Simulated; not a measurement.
# Bi8Ti4, PBE: a self-consistent calculation at fixed positions

Program: an electronic-structure code (development build), plane waves with its own PAW datasets. The cell matches entry 2241797 of the Crystallography Open Database, at 1.047 times its volume per atom.

## Input

Lengths are in Å, energies in eV and positions fractional. Keys for the starting density, mixing and convergence are left out.

```yaml
crystal:
  lattice:
    - [-5.854204, 0.0, 0.0]
    - [2.927102, 0.0, 9.894035]
    - [2.927102, 5.237194, 0.0]
  atoms:
    - { symbol: Bi, position: [0.04615, 0.0923, 0.25] }
    - { symbol: Bi, position: [0.20385, 0.4077, 0.25] }
    - { symbol: Bi, position: [0.95385, 0.9077, 0.75] }
    - { symbol: Bi, position: [0.79615, 0.5923, 0.75] }
    - { symbol: Bi, position: [0.4571, 0.25, 0.9142] }
    - { symbol: Bi, position: [0.7929, 0.25, 0.5858] }
    - { symbol: Bi, position: [0.5429, 0.75, 0.0858] }
    - { symbol: Bi, position: [0.2071, 0.75, 0.4142] }
    - { symbol: Ti, position: [0.49898, 0.99796, 0.25] }
    - { symbol: Ti, position: [0.75102, 0.50204, 0.25] }
    - { symbol: Ti, position: [0.50102, 0.00204, 0.75] }
    - { symbol: Ti, position: [0.24898, 0.49796, 0.75] }
kpoints:
  mp_grid: { grid: [4, 2, 4], shift: [0.0, 0.5, 0.5] }
magnetization:
  spin_polarized: false
scf:
  occupations: { method: fermi_dirac }
  lower_state_search: "off"
hamiltonian:
  pseudopotentials: { kind: paw }
  xc: pbe
basis:
  ecutwfc: 420
```

## Result

- Free energy: -109172.9142 eV per cell, -9097.7428 eV per atom (its zero depends on the PAW datasets)
- Energy extrapolated to zero smearing: -109172.7894 eV per cell
- Valence electrons: 168
- k-points at the start of the run: 10
- Spin: not polarised

Electrons near each atom are the smooth valence density's integral over a sphere (radii in Å: Bi 1.40, Ti 1.40). The spheres may overlap, only waves up to 11 Å⁻¹ are summed, and the values aren't ionic charges.

| Atom | Electrons |
|---|---|
| Bi 1 | 12.86 |
| Bi 2 | 12.86 |
| Bi 3 | 12.86 |
| Bi 4 | 12.86 |
| Bi 5 | 12.87 |
| Bi 6 | 12.87 |
| Bi 7 | 12.87 |
| Bi 8 | 12.87 |
| Ti 9 | 10.75 |
| Ti 10 | 10.75 |
| Ti 11 | 10.75 |
| Ti 12 | 10.75 |

Long-wave Fourier components of the smooth valence density, as the integral over the cell of the density times exp(-iG·r), in electrons:

| h k l | d, Å | Re | Im |
|---|---|---|---|
| 1 0 0 | 4.948 | -6.73 | 0.00 |
| 1 0 -1 | 4.948 | -6.73 | 0.00 |
| 1 -1 0 | 4.948 | -6.73 | 0.00 |
| 1 -1 -1 | 4.948 | 6.73 | 0.00 |
| 0 2 0 | 4.947 | 11.2 | 0.00 |
| 0 1 1 | 4.629 | -1.09 | 0.00 |
| 0 1 -1 | 4.629 | 1.09 | 0.00 |
| 1 1 0 | 4.040 | -6.27 | 0.00 |
| 1 1 -1 | 4.040 | 6.27 | 0.00 |
| 1 -2 0 | 4.040 | -6.27 | 0.00 |
| 1 -2 -1 | 4.040 | -6.27 | 0.00 |
| 1 2 0 | 3.129 | 15.3 | 0.00 |
| 1 2 -1 | 3.129 | 15.3 | 0.00 |
| 1 -3 0 | 3.129 | 15.3 | 0.00 |

This state isn't known to be the ground state.
